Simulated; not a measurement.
# Ag3Tb3Ge2, PBE: a self-consistent calculation at fixed positions

Program: an electronic-structure code (development build), plane waves with its own PAW datasets. The cell is a crystal's, with a point defect. It was generated, and needn't be a real material.

## Input

Lengths are in Å, energies in eV and positions fractional. Keys for the starting density, mixing and convergence are left out.

```yaml
crystal:
  lattice:
    - [7.056283, 0.007281, 0.121642]
    - [-3.521836, 5.979141, 0.030646]
    - [0.070404, 0.061129, 4.109378]
  atoms:
    - { symbol: Ag, position: [0.001615, 0.010824, 0.028602] }
    - { symbol: Tb, position: [0.579735, 0.001279, 0.005867] }
    - { symbol: Tb, position: [0.396557, 0.404076, 0.01465] }
    - { symbol: Tb, position: [0.99254, 0.595207, 0.956159] }
    - { symbol: Ge, position: [0.239554, 0.994318, 0.48084] }
    - { symbol: Ge, position: [0.996797, 0.238529, 0.502384] }
    - { symbol: Ag, position: [0.335883, 0.661098, 0.515528] }
    - { symbol: Ag, position: [0.660695, 0.32988, 0.490674] }
kpoints:
  mp_grid: { grid: [3, 3, 5], shift: [0.5, 0.0, 0.5] }
magnetization:
  spin_polarized: false
scf:
  occupations: { method: cold, width: 0.0929 }
  lower_state_search: "off"
hamiltonian:
  pseudopotentials: { kind: paw }
  xc: pbe
basis:
  ecutwfc: 420
```

## Result

- Free energy: -61177.6989 eV per cell, -7647.2124 eV per atom (its zero depends on the PAW datasets)
- Energy extrapolated to zero smearing: -61177.7062 eV per cell
- Valence electrons: 142
- k-points at the start of the run: 23
- Spin: not polarised

Electrons near each atom are the smooth valence density's integral over a sphere (radii in Å: Ag 1.40, Tb 1.40, Ge 1.40). The spheres may overlap, only waves up to 11 Å⁻¹ are summed, and the values aren't ionic charges.

| Atom | Electrons |
|---|---|
| Ag 1 | 18.32 |
| Tb 2 | 16.96 |
| Tb 3 | 16.98 |
| Tb 4 | 16.95 |
| Ge 5 | 13.00 |
| Ge 6 | 13.00 |
| Ag 7 | 18.31 |
| Ag 8 | 18.30 |

Long-wave Fourier components of the smooth valence density, as its integral over the cell times exp(-iG·r), in electrons:

| h k l | d, Å | Re | Im |
|---|---|---|---|
| 1 0 0 | 6.079 | 1.52 | -13.9 |
| 1 -1 0 | 6.072 | -9.16 | -0.08 |
| 0 1 0 | 5.981 | 2.57 | -13.9 |
| 0 0 1 | 4.106 | 4.16 | -1.25 |
| 2 -1 0 | 3.527 | 18.8 | -17.5 |
| 1 0 1 | 3.476 | 7.77 | 11.3 |
| 1 1 0 | 3.473 | 25.3 | 4.49 |
| 1 -2 0 | 3.469 | 12.8 | 16.2 |
| 0 1 1 | 3.434 | 4.00 | 2.60 |
| 1 -1 1 | 3.424 | 16.3 | -6.50 |
| 1 -1 -1 | 3.379 | 17.8 | 6.00 |
| 0 1 -1 | 3.338 | 12.7 | 15.2 |
| 1 0 -1 | 3.334 | 7.75 | 6.66 |
| 2 0 0 | 3.039 | 22.4 | 1.14 |

This state isn't known to be the ground state.
